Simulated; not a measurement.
# Tl4O6C2, a composed functional: a self-consistent calculation at fixed positions

Program: an electronic-structure code (development build), plane waves with its own PAW datasets. The cell is strained, with displaced atoms. It was generated, and needn't be a real material.

## Input

Lengths are in Å, energies in eV and positions fractional. Keys for the starting density, mixing and convergence are left out.

```yaml
crystal:
  lattice:
    - [0.139194, 5.133149, -0.034163]
    - [5.565589, -2.404136, -0.004917]
    - [-1.958799, 2.547918, -6.219436]
  atoms:
    - { symbol: Tl, position: [0.069737, 0.822043, 0.689984] }
    - { symbol: Tl, position: [0.939126, 0.171022, 0.30103] }
    - { symbol: Tl, position: [0.365371, 0.489338, 0.744508] }
    - { symbol: Tl, position: [0.631927, 0.531864, 0.2615] }
    - { symbol: O, position: [0.383592, 0.199341, 0.991221] }
    - { symbol: O, position: [0.181081, 0.800191, 0.999037] }
    - { symbol: O, position: [0.609784, 0.80237, 0.998996] }
    - { symbol: O, position: [0.812842, 0.187622, 0.99825] }
    - { symbol: O, position: [0.656781, 0.00124, 0.686781] }
    - { symbol: O, position: [0.350162, 0.006564, 0.326777] }
    - { symbol: C, position: [0.636297, 0.143092, 0.912919] }
    - { symbol: C, position: [0.374653, 0.863916, 0.10208] }
kpoints:
  mp_grid: { grid: [4, 4, 3], shift: [0.0, 0.5, 0.5] }
magnetization:
  spin_polarized: false
scf:
  occupations: { method: fermi_dirac }
  lower_state_search: "off"
hamiltonian:
  pseudopotentials: { kind: paw }
  xc:
    exchange: { pbe: { weight: 1.0, kappa: 0.513, mu: 0.2408 } }
    correlation: { pbe: { weight: 1.0, beta: 0.0394 } }
basis:
  ecutwfc: 420
```

## Result

- Free energy: -49843.6716 eV per cell, -4153.6393 eV per atom (its zero depends on the PAW datasets)
- Energy extrapolated to zero smearing: -49843.6715 eV per cell
- Valence electrons: 96
- k-points at the start of the run: 24
- Spin: not polarised

Electrons near each atom are the smooth valence density's integral over a sphere (radii in Å: Tl 1.40, O 0.95, C 1.06). The spheres may overlap, only waves up to 11 Å⁻¹ are summed, and the values aren't ionic charges.

| Atom | Electrons |
|---|---|
| Tl 1 | 11.20 |
| Tl 2 | 11.20 |
| Tl 3 | 11.31 |
| Tl 4 | 11.24 |
| O 5 | 5.89 |
| O 6 | 5.97 |
| O 7 | 6.00 |
| O 8 | 6.18 |
| O 9 | 5.70 |
| O 10 | 5.69 |
| C 11 | 5.98 |
| C 12 | 5.59 |

Long-wave Fourier components of the smooth valence density, as the integral over the cell of the density times exp(-iG·r), in electrons:

| h k l | d, Å | Re | Im |
|---|---|---|---|
| 0 0 1 | 6.210 | 14.4 | 0.24 |
| 0 1 0 | 5.356 | 11.5 | 1.29 |
| 0 1 -1 | 4.862 | 14.8 | -0.07 |
| 1 0 0 | 4.615 | -9.13 | -0.42 |
| 1 -1 1 | 4.459 | -8.97 | -0.34 |
| 1 0 1 | 4.249 | 1.29 | 0.27 |
| 1 -1 0 | 4.071 | 0.20 | 1.25 |
| 0 1 1 | 3.552 | -6.05 | -0.82 |
| 1 0 -1 | 3.326 | -16.1 | 0.61 |
| 1 -1 2 | 3.295 | -15.7 | -0.77 |
| 0 1 -2 | 3.137 | -1.31 | -0.57 |
| 1 1 0 | 3.112 | 15.6 | 0.16 |
| 0 0 2 | 3.105 | -11.1 | 0.90 |
| 1 -2 1 | 2.950 | 14.3 | 1.51 |

This state isn't known to be the ground state.
